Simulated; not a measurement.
# OH, PBE: a self-consistent calculation at fixed positions

Program: an electronic-structure code (development build), plane waves with its own PAW datasets. The cell is a known structure type with other elements put in, at an estimated volume. It was generated, and needn't be a real material.

## Input

Lengths are in Å, energies in eV and positions fractional. Keys for the starting density, mixing and convergence are left out.

```yaml
crystal:
  lattice:
    - [0.0, 1.903077, 1.903077]
    - [1.903077, 0.0, 1.903077]
    - [1.903077, 1.903077, 0.0]
  atoms:
    - { symbol: O, position: [0.5, 0.5, 0.5] }
    - { symbol: H, position: [0.0, 0.0, 0.0] }
kpoints:
  mp_grid: { grid: [8, 8, 8], shift: [0.0, 0.0, 0.0] }
magnetization:
  spin_polarized: false
scf:
  occupations: { method: fermi_dirac }
  lower_state_search: "off"
hamiltonian:
  pseudopotentials: { kind: paw }
  xc: pbe
basis:
  ecutwfc: 420
```

## Result

- Free energy: -578.2669 eV per cell, -289.1334 eV per atom (its zero depends on the PAW datasets)
- Energy extrapolated to zero smearing: -578.2320 eV per cell
- Valence electrons: 7
- k-points at the start of the run: 29
- Spin: not polarised

Electrons near each atom are the smooth valence density's integral over a sphere (radii in Å: O 0.95, H 0.66). The spheres may overlap, only waves up to 11 Å⁻¹ are summed, and the values aren't ionic charges.

| Atom | Electrons |
|---|---|
| O 1 | 5.24 |
| H 2 | 0.33 |

Long-wave Fourier components of the smooth valence density, as its integral over the cell times exp(-iG·r), in electrons:

| h k l | d, Å | Re | Im |
|---|---|---|---|
| 0 0 1 | 2.197 | -2.97 | 0.00 |
| 0 1 0 | 2.197 | -2.97 | 0.00 |
| 1 0 0 | 2.197 | -2.97 | 0.00 |
| 1 1 1 | 2.197 | -2.97 | 0.00 |
| 0 1 1 | 1.903 | 2.87 | 0.00 |
| 1 0 1 | 1.903 | 2.87 | 0.00 |
| 1 1 0 | 1.903 | 2.87 | 0.00 |
| 0 1 -1 | 1.346 | 1.43 | 0.00 |
| 1 0 -1 | 1.346 | 1.43 | 0.00 |
| 1 1 2 | 1.346 | 1.43 | 0.00 |
| 1 2 1 | 1.346 | 1.43 | 0.00 |
| 1 -1 0 | 1.346 | 1.43 | 0.00 |
| 2 1 1 | 1.346 | 1.43 | 0.00 |
| 0 1 2 | 1.148 | -0.81 | 0.00 |

This state isn't known to be the ground state.
